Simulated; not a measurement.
# Ag4Cd4, r2SCAN: a self-consistent calculation at fixed positions

Program: an electronic-structure code (development build), plane waves with its own PAW datasets. The cell is strained, with displaced atoms. It was generated, and needn't be a real material.

## Input

Lengths are in Å, energies in eV and positions fractional. Keys for the starting density, mixing and convergence are left out.

```yaml
crystal:
  lattice:
    - [3.173305, 0.058882, -3.321479]
    - [0.076263, 6.642279, -0.0415]
    - [3.365676, 0.017382, 3.51385]
  atoms:
    - { symbol: Ag, position: [0.000814, 0.007347, 0.002444] }
    - { symbol: Ag, position: [0.993825, 0.496956, 0.017291] }
    - { symbol: Ag, position: [0.490195, 0.003891, 0.507115] }
    - { symbol: Ag, position: [0.496378, 0.482163, 0.510021] }
    - { symbol: Cd, position: [0.000474, 0.258734, 0.50101] }
    - { symbol: Cd, position: [0.996463, 0.750519, 0.51772] }
    - { symbol: Cd, position: [0.485812, 0.247993, 0.993049] }
    - { symbol: Cd, position: [0.486072, 0.763995, 0.988308] }
kpoints:
  mp_grid: { grid: [4, 3, 4], shift: [0.5, 0.5, 0.0] }
magnetization:
  spin_polarized: false
scf:
  occupations: { method: cold, width: 0.2673 }
  lower_state_search: "off"
hamiltonian:
  pseudopotentials: { kind: paw }
  xc: r2scan
basis:
  ecutwfc: 500
```

## Result

- Free energy: -63488.7995 eV per cell, -7936.0999 eV per atom (its zero depends on the PAW datasets)
- Energy extrapolated to zero smearing: -63488.7995 eV per cell
- Valence electrons: 156
- k-points at the start of the run: 24
- Spin: not polarised

Electrons near each atom are the smooth valence density's integral over a sphere (radii in Å: Ag 1.40, Cd 1.40). The spheres may overlap, only waves up to 11 Å⁻¹ are summed, and the values aren't ionic charges.

| Atom | Electrons |
|---|---|
| Ag 1 | 18.13 |
| Ag 2 | 18.10 |
| Ag 3 | 18.12 |
| Ag 4 | 18.12 |
| Cd 5 | 18.83 |
| Cd 6 | 18.77 |
| Cd 7 | 18.82 |
| Cd 8 | 18.78 |

Long-wave Fourier components of the smooth valence density, as its integral over the cell times exp(-iG·r), in electrons:

| h k l | d, Å | Re | Im |
|---|---|---|---|
| 0 1 0 | 6.641 | 0.97 | -3.53 |
| 0 0 1 | 4.861 | -0.01 | 3.70 |
| 1 0 0 | 4.588 | 0.15 | -3.41 |
| 0 1 1 | 3.938 | 0.33 | 2.27 |
| 0 1 -1 | 3.907 | 4.35 | -0.19 |
| 1 1 0 | 3.821 | -2.88 | -0.23 |
| 1 -1 0 | 3.730 | -1.92 | -2.44 |
| 1 0 -1 | 3.413 | -3.35 | 1.95 |
| 0 2 0 | 3.320 | -3.33 | 5.45 |
| 1 0 1 | 3.265 | -2.91 | -4.30 |
| 1 1 -1 | 3.052 | 1.05 | -3.95 |
| 1 -1 -1 | 3.019 | -2.01 | 0.91 |
| 1 1 1 | 2.958 | -1.32 | -1.27 |
| 1 -1 1 | 2.903 | 0.24 | 3.46 |

This state isn't known to be the ground state.
